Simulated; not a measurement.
# Pb2Tl4Zr2S8, PBE: a self-consistent calculation at fixed positions

Program: an electronic-structure code (development build), plane waves with its own PAW datasets. The cell matches entry 4337049 of the Crystallography Open Database, at 1.030 times its volume per atom.

## Input

Lengths are in Å, energies in eV and positions fractional. Keys for the starting density, mixing and convergence are left out.

```yaml
crystal:
  lattice:
    - [0.0, 8.294839, 0.0]
    - [7.803551, -4.14742, 0.0]
    - [2.230104, 0.0, -6.442689]
  atoms:
    - { symbol: Pb, position: [0.62385, 0.0, 0.75] }
    - { symbol: Pb, position: [0.37615, 0.0, 0.25] }
    - { symbol: Tl, position: [0.62381, 0.4984, 0.76771] }
    - { symbol: Tl, position: [0.12541, 0.5016, 0.73229] }
    - { symbol: Tl, position: [0.37619, 0.5016, 0.23229] }
    - { symbol: Tl, position: [0.87459, 0.4984, 0.26771] }
    - { symbol: Zr, position: [0.1226, 0.0, 0.75] }
    - { symbol: Zr, position: [0.8774, 0.0, 0.25] }
    - { symbol: S, position: [0.2008, 0.1932, 0.9984] }
    - { symbol: S, position: [0.0076, 0.8068, 0.5016] }
    - { symbol: S, position: [0.7992, 0.8068, 0.0016] }
    - { symbol: S, position: [0.9924, 0.1932, 0.4984] }
    - { symbol: S, position: [0.4457, 0.2132, 0.5359] }
    - { symbol: S, position: [0.2325, 0.7868, 0.9641] }
    - { symbol: S, position: [0.5543, 0.7868, 0.4641] }
    - { symbol: S, position: [0.7675, 0.2132, 0.0359] }
kpoints:
  mp_grid: { grid: [3, 3, 3], shift: [0.0, 0.0, 0.0] }
magnetization:
  spin_polarized: false
scf:
  occupations: { method: fermi_dirac, width: 0.0826 }
  lower_state_search: "off"
hamiltonian:
  pseudopotentials: { kind: paw }
  xc: pbe
basis:
  ecutwfc: 420
```

## Result

- Free energy: -85188.0356 eV per cell, -5324.2522 eV per atom (its zero depends on the PAW datasets)
- Energy extrapolated to zero smearing: -85188.0355 eV per cell
- Valence electrons: 152
- k-points at the start of the run: 10
- Spin: not polarised

Electrons near each atom are the smooth valence density's integral over a sphere (radii in Å: Pb 1.40, Tl 1.40, Zr 1.40, S 1.32). The spheres may overlap, only waves up to 11 Å⁻¹ are summed, and the values aren't ionic charges.

| Atom | Electrons |
|---|---|
| Pb 1 | 11.85 |
| Pb 2 | 11.85 |
| Tl 3 | 11.15 |
| Tl 4 | 11.15 |
| Tl 5 | 11.15 |
| Tl 6 | 11.15 |
| Zr 7 | 9.90 |
| Zr 8 | 9.90 |
| S 9 | 5.34 |
| S 10 | 5.34 |
| S 11 | 5.34 |
| S 12 | 5.34 |
| S 13 | 5.29 |
| S 14 | 5.29 |
| S 15 | 5.29 |
| S 16 | 5.29 |

Long-wave Fourier components of the smooth valence density, as its integral over the cell times exp(-iG·r), in electrons:

| h k l | d, Å | Re | Im |
|---|---|---|---|
| 0 1 0 | 7.374 | 11.8 | 0.00 |
| 1 0 0 | 7.230 | 2.14 | 0.00 |
| 1 -1 0 | 7.230 | 2.14 | 0.00 |
| 1 0 1 | 5.246 | 0.17 | 0.00 |
| 1 -1 -1 | 5.246 | -0.17 | 0.00 |
| 1 0 -1 | 4.467 | -0.23 | 0.00 |
| 1 -1 1 | 4.467 | 0.23 | 0.00 |
| 1 1 0 | 4.229 | -1.66 | 0.00 |
| 1 -2 0 | 4.229 | -1.66 | 0.00 |
| 2 -1 0 | 4.147 | -2.32 | 0.00 |
| 1 1 1 | 4.105 | 1.05 | 0.00 |
| 1 -2 -1 | 4.105 | -1.05 | 0.00 |
| 0 2 0 | 3.687 | 41.9 | 0.00 |
| 2 0 0 | 3.615 | 0.66 | 0.00 |

This state isn't known to be the ground state.
